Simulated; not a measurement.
# RbF3Pb, r2SCAN: a self-consistent calculation at fixed positions

Program: an electronic-structure code (development build), plane waves with its own PAW datasets. The cell is a known structure type with other elements put in, then strained and with its atoms displaced. It was generated, and needn't be a real material.

## Input

Lengths are in Å, energies in eV and positions fractional. Keys for the starting density, mixing and convergence are left out.

```yaml
crystal:
  lattice:
    - [4.800043, 0.02406, -0.010642]
    - [0.02406, 4.823649, -0.00998]
    - [-0.010642, -0.00998, 4.78694]
  atoms:
    - { symbol: Rb, position: [0.513152, 0.514741, 0.524144] }
    - { symbol: F, position: [0.5118, 0.001038, 0.021463] }
    - { symbol: F, position: [0.001512, 0.482873, 0.991207] }
    - { symbol: F, position: [0.023537, 0.024657, 0.487164] }
    - { symbol: Pb, position: [0.008274, 0.985898, 0.029434] }
kpoints:
  mp_grid: { grid: [4, 4, 4], shift: [0.0, 0.5, 0.5] }
magnetization:
  spin_polarized: false
scf:
  occupations: { method: fermi_dirac }
  lower_state_search: "off"
hamiltonian:
  pseudopotentials: { kind: paw }
  xc: r2scan
basis:
  ecutwfc: 500
```

## Result

- Free energy: -17632.5392 eV per cell, -3526.5078 eV per atom (its zero depends on the PAW datasets)
- Energy extrapolated to zero smearing: -17632.5392 eV per cell
- Valence electrons: 44
- k-points at the start of the run: 32
- Spin: not polarised

Electrons near each atom are the smooth valence density's integral over a sphere (radii in Å: Rb 1.40, F 0.96, Pb 1.40). The spheres may overlap, only waves up to 11 Å⁻¹ are summed, and the values aren't ionic charges.

| Atom | Electrons |
|---|---|
| Rb 1 | 7.42 |
| F 2 | 6.70 |
| F 3 | 6.70 |
| F 4 | 6.71 |
| Pb 5 | 11.87 |

Long-wave Fourier components of the smooth valence density, as the integral over the cell of the density times exp(-iG·r), in electrons:

| h k l | d, Å | Re | Im |
|---|---|---|---|
| 0 1 0 | 4.823 | 10.6 | -0.24 |
| 1 0 0 | 4.800 | 10.6 | -0.57 |
| 0 0 1 | 4.787 | 10.6 | -1.95 |
| 1 1 0 | 3.419 | 7.01 | -2.39 |
| 0 1 -1 | 3.405 | 7.10 | 4.36 |
| 1 0 -1 | 3.397 | 7.34 | 1.99 |
| 0 1 1 | 3.391 | 7.09 | -3.25 |
| 1 -1 0 | 3.385 | 7.19 | -0.01 |
| 1 0 1 | 3.382 | 7.00 | -1.13 |
| 1 1 -1 | 2.790 | -12.6 | 3.08 |
| 1 1 1 | 2.775 | -12.3 | 1.73 |
| 1 -1 -1 | 2.764 | -12.6 | 0.59 |
| 1 -1 1 | 2.764 | -12.9 | -0.74 |
| 0 2 0 | 2.412 | 22.7 | 0.04 |

This state isn't known to be the ground state.
